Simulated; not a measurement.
# Cl4Se4Hg6, r2SCAN: a self-consistent calculation at fixed positions

Program: an electronic-structure code (development build), plane waves with its own PAW datasets. The cell is a known structure type with other elements put in, at an estimated volume. It was generated, and needn't be a real material.

## Input

Lengths are in Å, energies in eV and positions fractional. Keys for the starting density, mixing and convergence are left out.

```yaml
crystal:
  lattice:
    - [-4.584167, 4.584167, 4.584167]
    - [4.584167, -4.584167, 4.584167]
    - [4.584167, 4.584167, -4.584167]
  atoms:
    - { symbol: Cl, position: [0.05, 0.05, 0.05] }
    - { symbol: Cl, position: [0.5, 0.0, 0.45] }
    - { symbol: Cl, position: [0.45, 0.5, 0.0] }
    - { symbol: Cl, position: [0.0, 0.45, 0.5] }
    - { symbol: Se, position: [0.56, 0.56, 0.56] }
    - { symbol: Se, position: [0.5, 0.0, 0.94] }
    - { symbol: Se, position: [0.94, 0.5, 0.0] }
    - { symbol: Se, position: [0.0, 0.94, 0.5] }
    - { symbol: Hg, position: [0.25, 0.562, 0.312] }
    - { symbol: Hg, position: [0.75, 0.938, 0.188] }
    - { symbol: Hg, position: [0.312, 0.25, 0.562] }
    - { symbol: Hg, position: [0.188, 0.75, 0.938] }
    - { symbol: Hg, position: [0.562, 0.312, 0.25] }
    - { symbol: Hg, position: [0.938, 0.188, 0.75] }
kpoints:
  mp_grid: { grid: [3, 3, 3], shift: [0.5, 0.5, 0.5] }
magnetization:
  spin_polarized: false
scf:
  occupations: { method: gaussian, width: 0.0826 }
  lower_state_search: "off"
hamiltonian:
  pseudopotentials: { kind: paw }
  xc: r2scan
basis:
  ecutwfc: 500
```

## Result

- Free energy: -109221.3410 eV per cell, -7801.5244 eV per atom (its zero depends on the PAW datasets)
- Energy extrapolated to zero smearing: -109221.3410 eV per cell
- Valence electrons: 212
- k-points at the start of the run: 4
- Spin: not polarised

Electrons near each atom are the smooth valence density's integral over a sphere (radii in Å: Cl 1.28, Se 1.40, Hg 1.40). The spheres may overlap, only waves up to 11 Å⁻¹ are summed, and the values aren't ionic charges.

| Atom | Electrons |
|---|---|
| Cl 1 | 6.18 |
| Cl 2 | 6.18 |
| Cl 3 | 6.18 |
| Cl 4 | 6.18 |
| Se 5 | 14.94 |
| Se 6 | 14.94 |
| Se 7 | 14.94 |
| Se 8 | 14.94 |
| Hg 9 | 18.49 |
| Hg 10 | 18.49 |
| Hg 11 | 18.49 |
| Hg 12 | 18.49 |
| Hg 13 | 18.49 |
| Hg 14 | 18.49 |

Long-wave Fourier components of the smooth valence density, as its integral over the cell times exp(-iG·r), in electrons:

| h k l | d, Å | Re | Im |
|---|---|---|---|
| 0 0 1 | 6.483 | 0.00 | -12.5 |
| 0 1 0 | 6.483 | 0.00 | -12.5 |
| 0 1 -1 | 6.483 | 0.00 | 12.5 |
| 1 0 0 | 6.483 | 0.00 | -12.5 |
| 1 0 -1 | 6.483 | 0.00 | -12.5 |
| 1 -1 0 | 6.483 | 0.00 | 12.5 |
| 1 1 -1 | 4.584 | -52.1 | 0.00 |
| 1 -1 1 | 4.584 | -52.1 | 0.00 |
| 1 -1 -1 | 4.584 | -52.1 | 0.00 |
| 0 1 1 | 3.743 | 16.2 | 26.9 |
| 0 1 -2 | 3.743 | 16.2 | 26.9 |
| 0 2 -1 | 3.743 | -16.2 | 26.9 |
| 1 0 1 | 3.743 | 16.2 | 26.9 |
| 1 0 -2 | 3.743 | -16.2 | -26.9 |

This state isn't known to be the ground state.
